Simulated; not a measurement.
# Au3Ce, PBE: a self-consistent calculation at fixed positions

Program: an electronic-structure code (development build), plane waves with its own PAW datasets. The cell is a known structure type with other elements put in, then strained and with its atoms displaced. It was generated, and needn't be a real material.

## Input

Lengths are in Å, energies in eV and positions fractional. Keys for the starting density, mixing and convergence are left out.

```yaml
crystal:
  lattice:
    - [-0.004921, 3.788931, 3.779359]
    - [3.794524, -0.006776, 3.781214]
    - [3.819173, 3.815435, -0.031424]
  atoms:
    - { symbol: Au, position: [0.221372, 0.294934, 0.22172] }
    - { symbol: Au, position: [0.691598, 0.774697, 0.80934] }
    - { symbol: Au, position: [0.477401, 0.516694, 0.477427] }
    - { symbol: Ce, position: [0.002804, 0.987422, 0.019538] }
kpoints:
  mp_grid: { grid: [4, 4, 4], shift: [0.5, 0.5, 0.5] }
magnetization:
  spin_polarized: false
scf:
  occupations: { method: fermi_dirac }
  lower_state_search: "off"
hamiltonian:
  pseudopotentials: { kind: paw }
  xc: pbe
basis:
  ecutwfc: 420
```

## Result

- Free energy: -46024.8810 eV per cell, -11506.2203 eV per atom (its zero depends on the PAW datasets)
- Energy extrapolated to zero smearing: -46024.7185 eV per cell
- Valence electrons: 69
- k-points at the start of the run: 32
- Spin: not polarised

Electrons near each atom are the smooth valence density's integral over a sphere (radii in Å: Au 1.40, Ce 1.40). The spheres may overlap, only waves up to 11 Å⁻¹ are summed, and the values aren't ionic charges.

| Atom | Electrons |
|---|---|
| Au 1 | 17.71 |
| Au 2 | 17.72 |
| Au 3 | 17.61 |
| Ce 4 | 9.17 |

Long-wave Fourier components of the smooth valence density, as its integral over the cell times exp(-iG·r), in electrons:

| h k l | d, Å | Re | Im |
|---|---|---|---|
| 0 0 1 | 4.424 | 0.47 | -3.84 |
| 0 1 0 | 4.386 | -9.60 | 2.58 |
| 1 0 0 | 4.383 | -10.3 | -3.04 |
| 1 1 1 | 4.375 | -11.1 | -2.98 |
| 0 1 1 | 3.809 | -5.71 | 8.76 |
| 1 0 1 | 3.805 | -7.42 | -1.83 |
| 1 1 0 | 3.796 | -7.33 | -0.60 |
| 0 1 -1 | 2.699 | 33.8 | -4.26 |
| 1 0 -1 | 2.699 | 32.7 | 7.56 |
| 1 1 2 | 2.699 | 33.1 | -0.08 |
| 1 -1 0 | 2.685 | 32.4 | 12.2 |
| 1 2 1 | 2.678 | 34.4 | -4.59 |
| 2 1 1 | 2.676 | 34.0 | 7.82 |
| 0 1 2 | 2.306 | -13.5 | 1.33 |

This state isn't known to be the ground state.
